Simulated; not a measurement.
# Al4Ce2, PBE: a self-consistent calculation at fixed positions

Program: an electronic-structure code (development build), plane waves with its own PAW datasets. The cell matches entry 1540243 of the Crystallography Open Database, at 0.991 times its volume per atom.

## Input

Lengths are in Å, energies in eV and positions fractional. Keys for the starting density, mixing and convergence are left out.

```yaml
crystal:
  lattice:
    - [0.0, 4.01287444, 4.01287444]
    - [4.01287444, 0.0, 4.01287444]
    - [4.01287444, 4.01287444, 0.0]
  atoms:
    - { symbol: Al, position: [0.625, 0.625, 0.625], spin: 0.0 }
    - { symbol: Al, position: [0.125, 0.625, 0.625], spin: 0.0 }
    - { symbol: Al, position: [0.625, 0.625, 0.125], spin: 0.0 }
    - { symbol: Al, position: [0.625, 0.125, 0.625], spin: 0.0 }
    - { symbol: Ce, position: [0.0, 0.0, 0.0], spin: 1.0 }
    - { symbol: Ce, position: [0.25, 0.25, 0.25], spin: 1.0 }
kpoints:
  mp_grid: { grid: [4, 4, 4], shift: [0.0, 0.0, 0.0] }
magnetization:
  spin_polarized: true
scf:
  occupations: { method: fermi_dirac }
hamiltonian:
  pseudopotentials: { kind: paw }
  xc: pbe
basis:
  ecutwfc: 420
```

## Result

- Free energy: -15304.1474 eV per cell, -2550.6912 eV per atom (its zero depends on the PAW datasets)
- Energy extrapolated to zero smearing: -15303.9414 eV per cell
- Valence electrons: 36
- k-points at the start of the run: 8
- Spin: collinear
- Total spin moment of the cell: about 1.9 μB

Electrons near each atom are the smooth valence density's integral over a sphere (radii in Å: Al 1.40, Ce 1.40). The spheres may overlap, only waves up to 11 Å⁻¹ are summed, and the values aren't ionic charges. The spin moments are the program's own, from other spheres that don't overlap.

| Atom | Electrons | Spin moment, μB |
|---|---|---|
| Al 1 | 2.10 | 0.01 |
| Al 2 | 2.10 | 0.01 |
| Al 3 | 2.10 | 0.01 |
| Al 4 | 2.10 | 0.01 |
| Ce 5 | 9.40 | 0.77 |
| Ce 6 | 9.40 | 0.77 |

Long-wave Fourier components of the smooth valence density, as its integral over the cell times exp(-iG·r), in electrons:

| h k l | d, Å | Re | Im |
|---|---|---|---|
| 0 0 1 | 4.634 | 5.56 | -5.56 |
| 0 1 0 | 4.634 | 5.56 | -5.56 |
| 1 0 0 | 4.634 | 5.56 | -5.56 |
| 1 1 1 | 4.634 | 5.56 | 5.56 |
| 1 2 1 | 2.837 | 8.13 | 0.00 |
| 2 1 1 | 2.837 | 8.13 | 0.00 |
| 0 1 -1 | 2.837 | 8.13 | 0.00 |
| 1 0 -1 | 2.837 | 8.13 | 0.00 |
| 1 1 2 | 2.837 | 8.13 | 0.00 |
| 1 -1 0 | 2.837 | 8.13 | 0.00 |
| 0 1 2 | 2.420 | 3.03 | 3.03 |
| 0 2 1 | 2.420 | 3.03 | 3.03 |
| 1 0 2 | 2.420 | 3.03 | 3.03 |
| 1 1 -1 | 2.420 | 3.03 | -3.03 |

This state isn't known to be the ground state. An open f shell has many self-consistent states, and a run often ends in a higher one.
